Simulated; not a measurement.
# Zn2Ni2Cu4N, PBE: a self-consistent calculation at fixed positions

Program: an electronic-structure code (development build), plane waves with its own PAW datasets. The cell is a crystal's, with a point defect. It was generated, and needn't be a real material.

## Input

Lengths are in Å, energies in eV and positions fractional. Keys for the starting density, mixing and convergence are left out.

```yaml
crystal:
  lattice:
    - [3.774973, -0.003988, -3.782166]
    - [-0.010992, 3.783489, -0.007003]
    - [3.776406, -0.017995, 3.783598]
  atoms:
    - { symbol: Zn, position: [0.209064, 0.476634, 0.284661] }
    - { symbol: Zn, position: [0.743263, 0.467737, 0.761215] }
    - { symbol: Ni, position: [0.987442, 0.988615, 0.970978] }
    - { symbol: Ni, position: [0.495263, 0.984971, 0.493463] }
    - { symbol: Cu, position: [0.255344, 0.505992, 0.766667] }
    - { symbol: Cu, position: [0.770124, 0.482683, 0.240393] }
    - { symbol: Cu, position: [0.025406, 0.984797, 0.480811] }
    - { symbol: Cu, position: [0.472452, 0.048456, 0.997923] }
    - { symbol: "N", position: [0.009823, 0.435938, 0.468783] }
kpoints:
  mp_grid: { grid: [4, 5, 4], shift: [0.0, 0.5, 0.0] }
magnetization:
  spin_polarized: false
scf:
  occupations: { method: fermi_dirac }
  lower_state_search: "off"
hamiltonian:
  pseudopotentials: { kind: paw }
  xc: pbe
basis:
  ecutwfc: 420
```

## Result

- Free energy: -45195.7908 eV per cell, -5021.7545 eV per atom (its zero depends on the PAW datasets)
- Energy extrapolated to zero smearing: -45195.7127 eV per cell
- Valence electrons: 141
- k-points at the start of the run: 42
- Spin: not polarised

Electrons near each atom are the smooth valence density's integral over a sphere (radii in Å: Zn 1.40, Ni 1.38, Cu 1.40, N 1.02). The spheres may overlap, only waves up to 11 Å⁻¹ are summed, and the values aren't ionic charges.

| Atom | Electrons |
|---|---|
| Zn 1 | 13.13 |
| Zn 2 | 11.50 |
| Ni 3 | 17.60 |
| Ni 4 | 17.49 |
| Cu 5 | 18.78 |
| Cu 6 | 19.15 |
| Cu 7 | 19.51 |
| Cu 8 | 18.59 |
| N 9 | 5.71 |

Long-wave Fourier components of the smooth valence density, as its integral over the cell times exp(-iG·r), in electrons:

| h k l | d, Å | Re | Im |
|---|---|---|---|
| 0 0 1 | 5.346 | -3.01 | -0.20 |
| 1 0 0 | 5.344 | 8.11 | -4.98 |
| 0 1 0 | 3.783 | 7.07 | -6.71 |
| 1 0 -1 | 3.783 | -18.6 | 8.32 |
| 1 0 1 | 3.776 | 6.89 | -1.25 |
| 0 1 -1 | 3.098 | 3.05 | -5.54 |
| 1 -1 0 | 3.090 | -7.71 | -7.53 |
| 1 1 0 | 3.086 | -3.70 | -0.30 |
| 0 1 1 | 3.078 | -0.58 | -3.90 |
| 1 -1 1 | 2.680 | -9.10 | -2.22 |
| 1 1 -1 | 2.680 | 15.1 | -2.00 |
| 0 0 2 | 2.673 | 12.7 | 16.1 |
| 2 0 0 | 2.672 | 12.8 | 2.62 |
| 1 -1 -1 | 2.670 | 14.3 | -10.9 |

This state isn't known to be the ground state.
